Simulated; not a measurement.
# Ca6Ga2O2, a composed functional: a self-consistent calculation at fixed positions

Program: an electronic-structure code (development build), plane waves with its own PAW datasets. The cell is disordered. It was generated, and needn't be a real material.

## Input

Lengths are in Å, energies in eV and positions fractional. Keys for the starting density, mixing and convergence are left out.

```yaml
crystal:
  lattice:
    - [5.146192, -1.624179, 0.419405]
    - [-0.515358, 6.492917, -1.147843]
    - [-1.250409, 0.958933, 6.888996]
  atoms:
    - { symbol: Ca, position: [0.129564, 0.565934, 0.385087] }
    - { symbol: Ca, position: [0.025924, 0.958741, 0.951749] }
    - { symbol: Ca, position: [0.624329, 0.617279, 0.189872] }
    - { symbol: Ca, position: [0.455067, 0.708385, 0.770822] }
    - { symbol: Ca, position: [0.538537, 0.137657, 0.550122] }
    - { symbol: Ca, position: [0.622526, 0.172165, 0.008944] }
    - { symbol: Ga, position: [0.014304, 0.122361, 0.454043] }
    - { symbol: Ga, position: [0.057283, 0.545383, 0.987888] }
    - { symbol: O, position: [0.335683, 0.924288, 0.230205] }
    - { symbol: O, position: [0.267481, 0.259922, 0.752913] }
kpoints:
  mp_grid: { grid: [4, 3, 3], shift: [0.5, 0.0, 0.0] }
magnetization:
  spin_polarized: false
scf:
  occupations: { method: gaussian, width: 0.0815 }
  lower_state_search: "off"
hamiltonian:
  pseudopotentials: { kind: paw }
  xc: { exchange: { rpw86: 0.49, slater: 0.51 }, correlation: vwn5 }
basis:
  ecutwfc: 420
```

## Result

- Free energy: -19572.7161 eV per cell, -1957.2716 eV per atom (its zero depends on the PAW datasets)
- Energy extrapolated to zero smearing: -19572.7033 eV per cell
- Valence electrons: 98
- k-points at the start of the run: 18
- Spin: not polarised

Electrons near each atom are the smooth valence density's integral over a sphere (radii in Å: Ca 1.40, Ga 1.40, O 0.95). The spheres may overlap, only waves up to 11 Å⁻¹ are summed, and the values aren't ionic charges.

| Atom | Electrons |
|---|---|
| Ca 1 | 8.61 |
| Ca 2 | 8.62 |
| Ca 3 | 8.58 |
| Ca 4 | 8.63 |
| Ca 5 | 8.54 |
| Ca 6 | 8.62 |
| Ga 7 | 11.90 |
| Ga 8 | 12.13 |
| O 9 | 5.51 |
| O 10 | 5.50 |

Long-wave Fourier components of the smooth valence density, as its integral over the cell times exp(-iG·r), in electrons:

| h k l | d, Å | Re | Im |
|---|---|---|---|
| 0 0 1 | 6.981 | 7.90 | -2.87 |
| 0 1 0 | 6.092 | 3.26 | -2.44 |
| 1 0 0 | 4.943 | 5.29 | -11.4 |
| 1 -1 0 | 4.876 | -7.79 | 5.04 |
| 0 1 -1 | 4.784 | -14.7 | 8.83 |
| 0 1 1 | 4.419 | -3.27 | 14.6 |
| 1 0 -1 | 4.362 | -2.84 | 9.54 |
| 1 -1 -1 | 4.173 | -2.50 | -12.9 |
| 1 -1 1 | 3.843 | -10.6 | -3.06 |
| 1 0 1 | 3.770 | 4.88 | -1.09 |
| 0 0 2 | 3.491 | 15.0 | 8.70 |
| 1 1 0 | 3.267 | -0.28 | 0.92 |
| 1 -2 0 | 3.209 | 15.8 | -4.81 |
| 0 1 -2 | 3.139 | 8.61 | -14.8 |

This state isn't known to be the ground state.
